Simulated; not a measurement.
# Gd2Mg6, PBE: a self-consistent calculation at fixed positions

Program: an electronic-structure code (development build), plane waves with its own PAW datasets. The cell is a stack of two films. It was generated, and needn't be a real material.

## Input

Lengths are in Å, energies in eV and positions fractional. Keys for the starting density, mixing and convergence are left out.

```yaml
crystal:
  lattice:
    - [5.313396, -0.125714, -0.058834]
    - [2.765569, -4.529396, -0.034535]
    - [-0.09944, 0.009987, 9.124506]
  atoms:
    - { symbol: Gd, position: [0.122683, 0.262459, 0.419627] }
    - { symbol: Mg, position: [0.459013, 0.590348, 0.180722] }
    - { symbol: Mg, position: [0.130142, 0.248501, 0.059727] }
    - { symbol: Mg, position: [0.785501, 0.931353, 0.296272] }
    - { symbol: Gd, position: [0.844476, 0.702137, 0.667316] }
    - { symbol: Mg, position: [0.505424, 0.382903, 0.913799] }
    - { symbol: Mg, position: [0.170268, 0.044544, 0.794523] }
    - { symbol: Mg, position: [0.508086, 0.379377, 0.557427] }
kpoints:
  mp_grid: { grid: [4, 4, 2], shift: [0.0, 0.5, 0.0] }
magnetization:
  spin_polarized: false
scf:
  occupations: { method: fermi_dirac }
  lower_state_search: "off"
hamiltonian:
  pseudopotentials: { kind: paw }
  xc: pbe
basis:
  ecutwfc: 420
```

## Result

- Free energy: -30191.5462 eV per cell, -3773.9433 eV per atom (its zero depends on the PAW datasets)
- Energy extrapolated to zero smearing: -30190.6739 eV per cell
- Valence electrons: 96
- k-points at the start of the run: 16
- Spin: not polarised

Electrons near each atom are the smooth valence density's integral over a sphere (radii in Å: Gd 1.40, Mg 1.40). The spheres may overlap, only waves up to 11 Å⁻¹ are summed, and the values aren't ionic charges.

| Atom | Electrons |
|---|---|
| Gd 1 | 15.96 |
| Mg 2 | 8.88 |
| Mg 3 | 8.91 |
| Mg 4 | 8.89 |
| Gd 5 | 15.91 |
| Mg 6 | 8.91 |
| Mg 7 | 8.97 |
| Mg 8 | 9.03 |

Long-wave Fourier components of the smooth valence density, as its integral over the cell times exp(-iG·r), in electrons:

| h k l | d, Å | Re | Im |
|---|---|---|---|
| 0 0 1 | 9.123 | -11.0 | 2.62 |
| 1 1 0 | 4.661 | -9.02 | -2.63 |
| 0 0 2 | 4.561 | -2.68 | -1.46 |
| 1 0 0 | 4.469 | 4.37 | -4.87 |
| 0 1 0 | 4.463 | -8.73 | -14.5 |
| 1 1 -1 | 4.185 | 14.4 | -3.09 |
| 1 1 1 | 4.118 | 12.0 | -7.74 |
| 1 0 -1 | 4.042 | -5.05 | -9.91 |
| 0 1 -1 | 4.011 | 6.31 | -0.02 |
| 0 1 1 | 4.006 | -5.41 | -2.90 |
| 1 0 1 | 3.985 | -12.2 | -6.11 |
| 1 1 -2 | 3.293 | -3.55 | -3.62 |
| 1 1 2 | 3.228 | 1.94 | -0.16 |
| 1 0 -2 | 3.221 | -12.8 | -16.0 |

This state isn't known to be the ground state.
